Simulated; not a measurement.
# Cl6Ti2, PBE: a self-consistent calculation at fixed positions

Program: an electronic-structure code (development build), plane waves with its own PAW datasets. The cell is strained, with displaced atoms. It was generated, and needn't be a real material.

## Input

Lengths are in Å, energies in eV and positions fractional. Keys for the starting density, mixing and convergence are left out.

```yaml
crystal:
  lattice:
    - [6.105414, 0.011044, -0.000531]
    - [-3.050025, 1.759989, 5.813792]
    - [3.043143, -5.244102, -0.014469]
  atoms:
    - { symbol: Cl, position: [0.726624, 0.245138, 0.079025] }
    - { symbol: Cl, position: [0.070786, 0.249547, 0.436108] }
    - { symbol: Cl, position: [0.437, 0.233527, 0.72125] }
    - { symbol: Cl, position: [0.273524, 0.76117, 0.919078] }
    - { symbol: Cl, position: [0.925259, 0.76735, 0.574695] }
    - { symbol: Cl, position: [0.552837, 0.770935, 0.287849] }
    - { symbol: Ti, position: [0.323038, 0.995309, 0.353779] }
    - { symbol: Ti, position: [0.665421, 0.009658, 0.665184] }
kpoints:
  mp_grid: { grid: [4, 3, 4], shift: [0.5, 0.5, 0.0] }
magnetization:
  spin_polarized: false
scf:
  occupations: { method: fermi_dirac, width: 0.0301 }
  lower_state_search: "off"
hamiltonian:
  pseudopotentials: { kind: paw }
  xc: pbe
basis:
  ecutwfc: 420
```

## Result

- Free energy: -11488.5448 eV per cell, -1436.0681 eV per atom (its zero depends on the PAW datasets)
- Energy extrapolated to zero smearing: -11488.5238 eV per cell
- Valence electrons: 66
- k-points at the start of the run: 24
- Spin: not polarised

Electrons near each atom are the smooth valence density's integral over a sphere (radii in Å: Cl 1.28, Ti 1.40). The spheres may overlap, only waves up to 11 Å⁻¹ are summed, and the values aren't ionic charges.

| Atom | Electrons |
|---|---|
| Cl 1 | 6.23 |
| Cl 2 | 6.23 |
| Cl 3 | 6.31 |
| Cl 4 | 6.23 |
| Cl 5 | 6.26 |
| Cl 6 | 6.30 |
| Ti 7 | 11.03 |
| Ti 8 | 11.02 |

Long-wave Fourier components of the smooth valence density, as its integral over the cell times exp(-iG·r), in electrons:

| h k l | d, Å | Re | Im |
|---|---|---|---|
| 0 1 0 | 5.809 | 22.8 | -0.40 |
| 1 0 0 | 5.062 | -11.1 | -0.54 |
| 1 -1 1 | 5.048 | -9.24 | -0.07 |
| 0 0 1 | 5.019 | -13.2 | 1.09 |
| 1 -1 0 | 4.514 | -12.2 | -0.22 |
| 0 1 -1 | 4.507 | -11.9 | -0.84 |
| 1 0 1 | 4.503 | -9.61 | 0.47 |
| 1 1 0 | 3.366 | -5.72 | -0.26 |
| 1 -2 1 | 3.362 | -4.13 | 0.39 |
| 0 1 1 | 3.344 | -7.77 | 0.67 |
| 2 -1 1 | 3.053 | 4.30 | -0.04 |
| 1 0 -1 | 3.041 | 4.62 | 1.18 |
| 1 -1 2 | 3.031 | 3.16 | -1.08 |
| 0 2 -1 | 2.911 | -8.25 | -0.48 |

This state isn't known to be the ground state.
